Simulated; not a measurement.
# Pr4Pd4Sn4, r2SCAN: a self-consistent calculation at fixed positions

Program: an electronic-structure code (development build), plane waves with its own PAW datasets. The cell is a slab in vacuum. It was generated, and needn't be a real material.

## Input

Lengths are in Å, energies in eV and positions fractional. Keys for the starting density, mixing and convergence are left out.

```yaml
crystal:
  lattice:
    - [8.64607, 0.0, 0.0]
    - [0.001435, -7.82465, 0.0]
    - [0.0, 0.0, 11.066962]
  atoms:
    - { symbol: Pr, position: [0.80201, 0.664001, 0.298062] }
    - { symbol: Pr, position: [0.315708, 0.237511, 0.282056] }
    - { symbol: Pr, position: [0.4489, 0.773508, 0.072349] }
    - { symbol: Pr, position: [0.9682, 0.272241, 0.085849] }
    - { symbol: Pd, position: [0.951522, 0.080843, 0.325162] }
    - { symbol: Pd, position: [0.132143, 0.583009, 0.203894] }
    - { symbol: Pd, position: [0.556712, 0.411859, 0.173594] }
    - { symbol: Pd, position: [0.791256, 0.881054, 0.009606] }
    - { symbol: Sn, position: [0.268044, 0.382136, 0.011091] }
    - { symbol: Sn, position: [0.066084, 0.901874, 0.152166] }
    - { symbol: Sn, position: [0.650212, 0.109677, 0.211827] }
    - { symbol: Sn, position: [0.451673, 0.610674, 0.325241] }
kpoints:
  mp_grid: { grid: [2, 3, 1], shift: [0.5, 0.5, 0.0] }
magnetization:
  spin_polarized: false
scf:
  occupations: { method: fermi_dirac, width: 0.0417 }
  lower_state_search: standard
hamiltonian:
  pseudopotentials: { kind: paw }
  xc: r2scan
basis:
  ecutwfc: 500
```

## Result

- Free energy: -79883.9133 eV per cell, -6656.9928 eV per atom (its zero depends on the PAW datasets)
- Energy extrapolated to zero smearing: -79883.7075 eV per cell
- Valence electrons: 180
- k-points at the start of the run: 3
- Spin: not polarised

Electrons near each atom are the smooth valence density's integral over a sphere (radii in Å: Pr 1.40, Pd 1.40, Sn 1.40). The spheres may overlap, only waves up to 11 Å⁻¹ are summed, and the values aren't ionic charges.

| Atom | Electrons |
|---|---|
| Pr 1 | 10.33 |
| Pr 2 | 10.40 |
| Pr 3 | 10.33 |
| Pr 4 | 10.42 |
| Pd 5 | 17.22 |
| Pd 6 | 17.24 |
| Pd 7 | 17.47 |
| Pd 8 | 17.09 |
| Sn 9 | 12.26 |
| Sn 10 | 12.33 |
| Sn 11 | 12.26 |
| Sn 12 | 12.39 |

Long-wave Fourier components of the smooth valence density, as its integral over the cell times exp(-iG·r), in electrons:

| h k l | d, Å | Re | Im |
|---|---|---|---|
| 0 0 1 | 11.067 | 55.8 | -120 |
| 1 0 0 | 8.646 | 5.94 | 2.29 |
| 0 1 0 | 7.825 | -5.71 | 0.00 |
| 1 0 1 | 6.813 | 1.78 | -3.29 |
| 1 0 -1 | 6.813 | 1.78 | 2.25 |
| 0 1 1 | 6.389 | -4.12 | 11.6 |
| 0 1 -1 | 6.389 | 3.79 | -5.30 |
| 1 1 0 | 5.802 | 20.1 | 30.7 |
| 1 -1 0 | 5.801 | 36.5 | 29.2 |
| 0 0 2 | 5.534 | -32.2 | -26.5 |
| 1 1 1 | 5.139 | 9.92 | -5.67 |
| 1 1 -1 | 5.139 | -24.0 | 45.7 |
| 1 -1 1 | 5.138 | 10.8 | -0.34 |
| 1 -1 -1 | 5.138 | 0.01 | 29.7 |

This state isn't known to be the ground state.
